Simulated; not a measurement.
# CaAu2Ge2, r2SCAN: a self-consistent calculation at fixed positions

Program: an electronic-structure code (development build), plane waves with its own PAW datasets. The cell is strained, with displaced atoms. It was generated, and needn't be a real material.

## Input

Lengths are in Å, energies in eV and positions fractional. Keys for the starting density, mixing and convergence are left out.

```yaml
crystal:
  lattice:
    - [-0.026058, 4.436619, -0.011456]
    - [4.381156, -0.026058, -0.011643]
    - [2.190992, 2.218507, -5.129298]
  atoms:
    - { symbol: Ca, position: [0.98906, 0.002989, 0.014756] }
    - { symbol: Au, position: [0.749749, 0.278164, 0.505984] }
    - { symbol: Au, position: [0.276645, 0.736439, 0.498651] }
    - { symbol: Ge, position: [0.379013, 0.381721, 0.227419] }
    - { symbol: Ge, position: [0.608654, 0.585256, 0.783228] }
kpoints:
  mp_grid: { grid: [5, 5, 4], shift: [0.0, 0.5, 0.0] }
magnetization:
  spin_polarized: false
scf:
  occupations: { method: fermi_dirac }
  lower_state_search: "off"
hamiltonian:
  pseudopotentials: { kind: paw }
  xc: r2scan
basis:
  ecutwfc: 500
```

## Result

- Free energy: -36756.5304 eV per cell, -7351.3061 eV per atom (its zero depends on the PAW datasets)
- Energy extrapolated to zero smearing: -36756.5111 eV per cell
- Valence electrons: 76
- k-points at the start of the run: 51
- Spin: not polarised

Electrons near each atom are the smooth valence density's integral over a sphere (radii in Å: Ca 1.40, Au 1.40, Ge 1.40). The spheres may overlap, only waves up to 11 Å⁻¹ are summed, and the values aren't ionic charges.

| Atom | Electrons |
|---|---|
| Ca 1 | 8.37 |
| Au 2 | 18.00 |
| Au 3 | 17.99 |
| Ge 4 | 13.22 |
| Ge 5 | 13.25 |

Long-wave Fourier components of the smooth valence density, as its integral over the cell times exp(-iG·r), in electrons:

| h k l | d, Å | Re | Im |
|---|---|---|---|
| 0 0 1 | 5.118 | -19.9 | -0.40 |
| 1 0 1 | 4.078 | -8.86 | -0.42 |
| 1 0 0 | 4.063 | -12.4 | 0.03 |
| 0 1 1 | 4.035 | -4.98 | -2.18 |
| 0 1 0 | 4.020 | -14.7 | -1.81 |
| 1 -1 0 | 3.136 | 1.63 | 0.11 |
| 1 1 1 | 3.099 | 1.41 | 5.37 |
| 1 0 2 | 2.711 | 12.9 | -0.76 |
| 0 1 2 | 2.699 | 11.1 | -0.39 |
| 1 0 -1 | 2.698 | 16.6 | 1.33 |
| 0 1 -1 | 2.685 | 15.2 | 1.39 |
| 1 -1 -1 | 2.674 | 27.0 | 0.40 |
| 1 -1 1 | 2.674 | 30.1 | -1.54 |
| 1 1 2 | 2.659 | 28.0 | -3.77 |

This state isn't known to be the ground state.
